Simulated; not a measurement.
# P2Fe2Se5S, PBE0: a self-consistent calculation at fixed positions

Program: an electronic-structure code (development build), plane waves with its own PAW datasets. The cell is a crystal's, with a point defect. It was generated, and needn't be a real material.

## Input

Lengths are in Å, energies in eV and positions fractional. Keys for the starting density, mixing and convergence are left out.

```yaml
crystal:
  lattice:
    - [6.215181, -0.035292, 0.021799]
    - [-3.138155, 5.44832, -0.025917]
    - [-3.094814, 1.809603, 6.63593]
  atoms:
    - { symbol: P, position: [0.557519, 0.447821, 0.669678] }
    - { symbol: Fe, position: [0.82158, 0.174982, 0.484852] }
    - { symbol: Fe, position: [0.160772, 0.834906, 0.497737] }
    - { symbol: Se, position: [0.586295, 0.061895, 0.745877] }
    - { symbol: Se, position: [0.94102, 0.773486, 0.739056] }
    - { symbol: Se, position: [0.22573, 0.424647, 0.752359] }
    - { symbol: P, position: [0.429165, 0.554959, 0.322815] }
    - { symbol: Se, position: [0.408036, 0.9215, 0.233812] }
    - { symbol: Se, position: [0.087828, 0.263203, 0.246935] }
    - { symbol: S, position: [0.75298, 0.59391, 0.235134] }
kpoints:
  mp_grid: { grid: [2, 2, 2], shift: [0, 0, 0] }
magnetization:
  spin_polarized: false
scf:
  occupations: { method: fermi_dirac, width: 0.0284 }
hamiltonian:
  pseudopotentials: { kind: paw }
  xc: pbe0
basis:
  ecutwfc: 420
```

## Result

The hybrid ran on the mesh above. Its free energy and density were then corrected to a 4×4×3 mesh, by adding the change that a PBE run showed between the two meshes.

- Free energy: -38725.7917 eV per cell, -3872.5792 eV per atom (its zero depends on the PAW datasets)
- Valence electrons: 128
- k-points at the start of the run: 8
- Spin: not polarised

Electrons near each atom are the smooth valence density's integral over a sphere (radii in Å: P 1.39, Fe 1.40, Se 1.40, S 1.32). The spheres may overlap, only waves up to 11 Å⁻¹ are summed, and the values aren't ionic charges.

| Atom | Electrons |
|---|---|
| P 1 | 4.71 |
| Fe 2 | 15.20 |
| Fe 3 | 15.26 |
| Se 4 | 14.94 |
| Se 5 | 15.03 |
| Se 6 | 14.95 |
| P 7 | 5.19 |
| Se 8 | 15.09 |
| Se 9 | 15.26 |
| S 10 | 5.22 |

Long-wave Fourier components of the smooth valence density, as its integral over the cell times exp(-iG·r), in electrons:

| h k l | d, Å | Re | Im |
|---|---|---|---|
| 0 0 1 | 6.652 | -32.0 | 7.84 |
| 0 1 0 | 5.247 | 16.9 | -2.90 |
| 1 -1 -1 | 5.219 | 2.48 | -1.53 |
| 1 0 0 | 5.188 | 10.8 | -11.3 |
| 1 -1 0 | 4.781 | -17.3 | 9.37 |
| 0 1 1 | 4.759 | -16.1 | -5.17 |
| 1 0 -1 | 4.721 | -2.24 | -3.82 |
| 0 1 -1 | 3.684 | -3.85 | 5.25 |
| 1 0 1 | 3.660 | -20.2 | 0.16 |
| 1 -1 -2 | 3.655 | -2.20 | -11.5 |
| 0 0 2 | 3.326 | -38.4 | -2.71 |
| 1 -1 1 | 3.227 | 17.4 | 5.17 |
| 0 1 2 | 3.208 | 7.85 | 1.27 |
| 1 0 -2 | 3.198 | 10.6 | 9.12 |

This state isn't known to be the ground state.
